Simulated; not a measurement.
# Li4Ge2B, r2SCAN: a self-consistent calculation at fixed positions

Program: an electronic-structure code (development build), plane waves with its own PAW datasets. The cell is a crystal's, with a point defect. It was generated, and needn't be a real material.

## Input

Lengths are in Å, energies in eV and positions fractional. Keys for the starting density, mixing and convergence are left out.

```yaml
crystal:
  lattice:
    - [4.540758, -0.033633, 0.04076]
    - [-2.299506, 3.842273, -0.053563]
    - [-2.224284, 1.23951, 6.258939]
  atoms:
    - { symbol: Li, position: [0.409416, 0.607027, 0.241508] }
    - { symbol: Ge, position: [0.292114, 0.714747, 0.803124] }
    - { symbol: B, position: [0.165107, 0.898992, 0.379934] }
    - { symbol: Li, position: [0.85603, 0.204558, 0.502009] }
    - { symbol: Li, position: [0.650683, 0.260187, 0.132512] }
    - { symbol: Ge, position: [0.975387, 0.033293, 0.007932] }
    - { symbol: Li, position: [0.530074, 0.453712, 0.588969] }
kpoints:
  mp_grid: { grid: [5, 5, 3], shift: [0.5, 0.0, 0.5] }
magnetization:
  spin_polarized: false
scf:
  occupations: { method: gaussian, width: 0.1842 }
  lower_state_search: "off"
hamiltonian:
  pseudopotentials: { kind: paw }
  xc: r2scan
basis:
  ecutwfc: 500
```

## Result

- Free energy: -9581.4076 eV per cell, -1368.7725 eV per atom (its zero depends on the PAW datasets)
- Energy extrapolated to zero smearing: -9581.3865 eV per cell
- Valence electrons: 43
- k-points at the start of the run: 38
- Spin: not polarised

Electrons near each atom are the smooth valence density's integral over a sphere (radii in Å: Li 1.40, Ge 1.40, B 1.15). The spheres may overlap, only waves up to 11 Å⁻¹ are summed, and the values aren't ionic charges.

| Atom | Electrons |
|---|---|
| Li 1 | 2.76 |
| Ge 2 | 12.75 |
| B 3 | 2.28 |
| Li 4 | 2.65 |
| Li 5 | 2.76 |
| Ge 6 | 12.84 |
| Li 7 | 2.61 |

Long-wave Fourier components of the smooth valence density, as its integral over the cell times exp(-iG·r), in electrons:

| h k l | d, Å | Re | Im |
|---|---|---|---|
| 0 0 1 | 6.289 | 12.0 | 6.46 |
| 1 -1 -1 | 3.829 | 10.2 | 13.3 |
| 1 0 0 | 3.804 | 5.13 | -7.92 |
| 0 1 0 | 3.761 | 6.57 | 6.07 |
| 1 -1 0 | 3.659 | 0.04 | 8.39 |
| 1 0 -1 | 3.579 | -0.17 | 0.68 |
| 0 1 1 | 3.524 | 0.39 | -1.37 |
| 0 0 2 | 3.144 | 2.84 | 2.94 |
| 1 0 1 | 3.006 | 15.9 | -3.44 |
| 0 1 -1 | 2.995 | 17.2 | 4.16 |
| 1 -1 -2 | 2.984 | 17.6 | 5.68 |
| 1 -1 1 | 2.755 | 1.42 | -2.68 |
| 1 0 -2 | 2.696 | 4.60 | 9.66 |
| 0 1 2 | 2.664 | 3.20 | -11.1 |

This state isn't known to be the ground state.
